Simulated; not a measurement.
# Zr2Ge2O8, a composed functional: a self-consistent calculation at fixed positions

Program: an electronic-structure code (development build), plane waves with its own PAW datasets. The cell is a known structure type with other elements put in, at an estimated volume. It was generated, and needn't be a real material.

## Input

Lengths are in Å, energies in eV and positions fractional. Keys for the starting density, mixing and convergence are left out.

```yaml
crystal:
  lattice:
    - [-3.298605, 3.298605, 2.972755]
    - [3.298605, -3.298605, 2.972755]
    - [3.298605, 3.298605, -2.972755]
  atoms:
    - { symbol: Zr, position: [0.0, 0.0, 0.0] }
    - { symbol: Zr, position: [0.75, 0.25, 0.5] }
    - { symbol: Ge, position: [0.5, 0.5, 0.0] }
    - { symbol: Ge, position: [0.25, 0.75, 0.5] }
    - { symbol: O, position: [0.54, 0.33, 0.21] }
    - { symbol: O, position: [0.08, 0.37, 0.29] }
    - { symbol: O, position: [0.12, 0.33, 0.79] }
    - { symbol: O, position: [0.08, 0.79, 0.71] }
    - { symbol: O, position: [0.21, 0.92, 0.29] }
    - { symbol: O, position: [0.67, 0.46, 0.79] }
    - { symbol: O, position: [0.63, 0.92, 0.71] }
    - { symbol: O, position: [0.67, 0.88, 0.21] }
kpoints:
  mp_grid: { grid: [4, 4, 4], shift: [0.5, 0.5, 0.5] }
magnetization:
  spin_polarized: false
scf:
  occupations: { method: fermi_dirac, width: 0.0679 }
  lower_state_search: "off"
hamiltonian:
  pseudopotentials: { kind: paw }
  xc: { exchange: r2scan, correlation: pbesol }
basis:
  ecutwfc: 500
```

## Result

- Free energy: -21591.4413 eV per cell, -1799.2868 eV per atom (its zero depends on the PAW datasets)
- Energy extrapolated to zero smearing: -21591.4413 eV per cell
- Valence electrons: 100
- k-points at the start of the run: 11
- Spin: not polarised

Electrons near each atom are the smooth valence density's integral over a sphere (radii in Å: Zr 1.40, Ge 1.40, O 0.95). The spheres may overlap, only waves up to 11 Å⁻¹ are summed, and the values aren't ionic charges.

| Atom | Electrons |
|---|---|
| Zr 1 | 10.58 |
| Zr 2 | 10.58 |
| Ge 3 | 15.54 |
| Ge 4 | 15.54 |
| O 5 | 5.94 |
| O 6 | 5.94 |
| O 7 | 5.94 |
| O 8 | 5.94 |
| O 9 | 5.94 |
| O 10 | 5.94 |
| O 11 | 5.94 |
| O 12 | 5.94 |

Long-wave Fourier components of the smooth valence density, as the integral over the cell of the density times exp(-iG·r), in electrons:

| h k l | d, Å | Re | Im |
|---|---|---|---|
| 0 1 0 | 4.417 | -2.46 | 2.46 |
| 0 1 -1 | 4.417 | -2.46 | -2.46 |
| 1 0 0 | 4.417 | -2.46 | -2.46 |
| 1 0 -1 | 4.417 | -2.46 | 2.46 |
| 1 -1 1 | 3.299 | 34.8 | 0.00 |
| 1 -1 -1 | 3.299 | 34.8 | 0.00 |
| 0 1 1 | 2.643 | -9.56 | -9.56 |
| 0 1 -2 | 2.643 | -9.56 | 9.56 |
| 1 0 1 | 2.643 | -9.56 | 9.56 |
| 1 0 -2 | 2.643 | -9.56 | -9.56 |
| 1 -2 0 | 2.643 | -9.56 | 9.56 |
| 1 -2 1 | 2.643 | -9.56 | -9.56 |
| 2 -1 0 | 2.643 | -9.56 | 9.56 |
| 2 -1 -1 | 2.643 | -9.56 | -9.56 |

This state isn't known to be the ground state.
